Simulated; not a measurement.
# Pd3BNd, PBE: a self-consistent calculation at fixed positions

Program: an electronic-structure code (development build), plane waves with its own PAW datasets. The cell is a known structure type with other elements put in, at an estimated volume. It was generated, and needn't be a real material.

## Input

Lengths are in Å, energies in eV and positions fractional. Keys for the starting density, mixing and convergence are left out.

```yaml
crystal:
  lattice:
    - [3.971425, 0.0, 0.0]
    - [0.0, 3.971425, 0.0]
    - [0.0, 0.0, 5.025261]
  atoms:
    - { symbol: Pd, position: [0.5, 0.5, 0.1059] }
    - { symbol: B, position: [0.5, 0.5, 0.662] }
    - { symbol: Pd, position: [0.0, 0.5, 0.5] }
    - { symbol: Pd, position: [0.5, 0.0, 0.5] }
    - { symbol: Nd, position: [0.0, 0.0, 0.0] }
kpoints:
  mp_grid: { grid: [5, 5, 4], shift: [0.0, 0.0, 0.5] }
magnetization:
  spin_polarized: false
scf:
  occupations: { method: fermi_dirac, width: 0.083 }
  lower_state_search: "off"
hamiltonian:
  pseudopotentials: { kind: paw }
  xc: pbe
basis:
  ecutwfc: 420
```

## Result

- Free energy: -28406.8272 eV per cell, -5681.3654 eV per atom (its zero depends on the PAW datasets)
- Energy extrapolated to zero smearing: -28406.5858 eV per cell
- Valence electrons: 71
- k-points at the start of the run: 12
- Spin: not polarised

Electrons near each atom are the smooth valence density's integral over a sphere (radii in Å: Pd 1.40, B 1.15, Nd 1.40). The spheres may overlap, only waves up to 11 Å⁻¹ are summed, and the values aren't ionic charges.

| Atom | Electrons |
|---|---|
| Pd 1 | 17.50 |
| B 2 | 2.96 |
| Pd 3 | 17.53 |
| Pd 4 | 17.53 |
| Nd 5 | 11.59 |

Long-wave Fourier components of the smooth valence density, as its integral over the cell times exp(-iG·r), in electrons:

| h k l | d, Å | Re | Im |
|---|---|---|---|
| 0 0 1 | 5.025 | -9.39 | -7.47 |
| 0 1 0 | 3.971 | -7.04 | 0.00 |
| 1 0 0 | 3.971 | -7.04 | 0.00 |
| 0 1 1 | 3.116 | -1.91 | 6.14 |
| 0 1 -1 | 3.116 | -1.91 | -6.14 |
| 1 0 1 | 3.116 | -1.91 | 6.14 |
| 1 0 -1 | 3.116 | -1.91 | -6.14 |
| 1 1 0 | 2.808 | -3.81 | 0.00 |
| 1 -1 0 | 2.808 | -3.81 | 0.00 |
| 0 0 2 | 2.513 | 26.8 | -10.5 |
| 1 1 1 | 2.451 | 31.1 | -5.16 |
| 1 1 -1 | 2.451 | 31.1 | 5.16 |
| 1 -1 1 | 2.451 | 31.1 | -5.16 |
| 1 -1 -1 | 2.451 | 31.1 | 5.16 |

This state isn't known to be the ground state.
